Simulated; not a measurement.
# Y2B2Ge2, a composed functional: a self-consistent calculation at fixed positions

Program: an electronic-structure code (development build), plane waves with its own PAW datasets. The cell is a known structure type with other elements put in, at an estimated volume. It was generated, and needn't be a real material.

## Input

Lengths are in Å, energies in eV and positions fractional. Keys for the starting density, mixing and convergence are left out.

```yaml
crystal:
  lattice:
    - [0.0, 3.959756, 0.0]
    - [3.959756, 0.0, 0.0]
    - [1.979878, 1.979878, -6.815112]
  atoms:
    - { symbol: "Y", position: [0.5829, 0.5829, 0.8342] }
    - { symbol: "Y", position: [0.3329, 0.8329, 0.3342] }
    - { symbol: B, position: [0.1686, 0.1686, 0.6628] }
    - { symbol: B, position: [0.9186, 0.4186, 0.1628] }
    - { symbol: Ge, position: [0.0, 0.0, 0.0] }
    - { symbol: Ge, position: [0.75, 0.25, 0.5] }
kpoints:
  mp_grid: { grid: [5, 5, 3], shift: [0.5, 0.5, 0.5] }
magnetization:
  spin_polarized: false
scf:
  occupations: { method: fermi_dirac }
  lower_state_search: "off"
hamiltonian:
  pseudopotentials: { kind: paw }
  xc: { exchange: r2scan, correlation: pbe }
basis:
  ecutwfc: 500
```

## Result

- Free energy: -16639.2036 eV per cell, -2773.2006 eV per atom (its zero depends on the PAW datasets)
- Energy extrapolated to zero smearing: -16639.1868 eV per cell
- Valence electrons: 56
- k-points at the start of the run: 24
- Spin: not polarised

Electrons near each atom are the smooth valence density's integral over a sphere (radii in Å: Y 1.40, B 1.15, Ge 1.40). The spheres may overlap, only waves up to 11 Å⁻¹ are summed, and the values aren't ionic charges.

| Atom | Electrons |
|---|---|
| Y 1 | 8.83 |
| Y 2 | 8.83 |
| B 3 | 2.58 |
| B 4 | 2.58 |
| Ge 5 | 13.17 |
| Ge 6 | 13.17 |

Long-wave Fourier components of the smooth valence density, as its integral over the cell times exp(-iG·r), in electrons:

| h k l | d, Å | Re | Im |
|---|---|---|---|
| 0 1 0 | 3.803 | 7.72 | -4.34 |
| 0 1 1 | 3.803 | 7.72 | 4.34 |
| 1 0 0 | 3.803 | 4.34 | 7.72 |
| 1 0 1 | 3.803 | 4.34 | -7.72 |
| 0 0 2 | 3.408 | 13.4 | 7.40 |
| 0 1 2 | 2.985 | 3.15 | -13.4 |
| 0 1 -1 | 2.985 | 3.15 | 13.4 |
| 1 0 2 | 2.985 | 13.4 | 3.15 |
| 1 0 -1 | 2.985 | 13.4 | -3.15 |
| 1 1 0 | 2.590 | 21.0 | -9.15 |
| 1 1 2 | 2.590 | 21.0 | 9.15 |
| 1 -1 1 | 2.590 | 21.0 | 9.15 |
| 1 -1 -1 | 2.590 | 21.0 | -9.15 |
| 0 1 3 | 2.245 | 13.8 | 9.04 |

This state isn't known to be the ground state.
